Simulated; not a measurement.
# Au2InTm, PBE: a self-consistent calculation at fixed positions

Program: an electronic-structure code (development build), plane waves with its own PAW datasets. The cell is a crystal's, with a point defect. It was generated, and needn't be a real material.

## Input

Lengths are in Å, energies in eV and positions fractional. Keys for the starting density, mixing and convergence are left out.

```yaml
crystal:
  lattice:
    - [0.046287, 3.608801, 3.587278]
    - [3.492432, 0.057052, 3.576513]
    - [3.547857, 3.653461, 0.001627]
  atoms:
    - { symbol: Au, position: [0.004659, 0.962433, 0.981646] }
    - { symbol: In, position: [0.257156, 0.241912, 0.291143] }
    - { symbol: Au, position: [0.747658, 0.764728, 0.739117] }
    - { symbol: Tm, position: [0.4659, 0.522688, 0.493457] }
kpoints:
  mp_grid: { grid: [5, 5, 4], shift: [0.0, 0.5, 0.0] }
magnetization:
  spin_polarized: false
scf:
  occupations: { method: fermi_dirac }
  lower_state_search: "off"
hamiltonian:
  pseudopotentials: { kind: paw }
  xc: pbe
basis:
  ecutwfc: 420
```

## Result

- Free energy: -44809.5454 eV per cell, -11202.3863 eV per atom (its zero depends on the PAW datasets)
- Energy extrapolated to zero smearing: -44809.3439 eV per cell
- Valence electrons: 74
- k-points at the start of the run: 51
- Spin: not polarised

Electrons near each atom are the smooth valence density's integral over a sphere (radii in Å: Au 1.40, In 1.40, Tm 1.40). The spheres may overlap, only waves up to 11 Å⁻¹ are summed, and the values aren't ionic charges.

| Atom | Electrons |
|---|---|
| Au 1 | 17.73 |
| In 2 | 11.47 |
| Au 3 | 17.80 |
| Tm 4 | 20.89 |

Long-wave Fourier components of the smooth valence density, as the integral over the cell of the density times exp(-iG·r), in electrons:

| h k l | d, Å | Re | Im |
|---|---|---|---|
| 1 1 1 | 4.150 | -2.13 | -2.89 |
| 0 0 1 | 4.148 | -7.23 | 6.34 |
| 1 0 0 | 4.078 | -3.95 | 0.78 |
| 0 1 0 | 4.062 | -2.13 | 11.0 |
| 1 0 1 | 3.602 | 8.42 | 7.04 |
| 1 1 0 | 3.581 | 8.30 | 4.99 |
| 0 1 1 | 3.496 | 7.81 | 4.88 |
| 1 1 2 | 2.545 | 38.5 | 3.83 |
| 2 1 1 | 2.544 | 38.9 | 5.58 |
| 0 1 -1 | 2.535 | 39.5 | -1.05 |
| 1 0 -1 | 2.505 | 39.3 | 1.82 |
| 1 2 1 | 2.498 | 37.9 | 2.46 |
| 1 -1 0 | 2.473 | 37.9 | 2.78 |
| 2 1 2 | 2.184 | -7.84 | 2.18 |

This state isn't known to be the ground state. Spin polarisation was switched off, and a magnetic state may lie much lower.
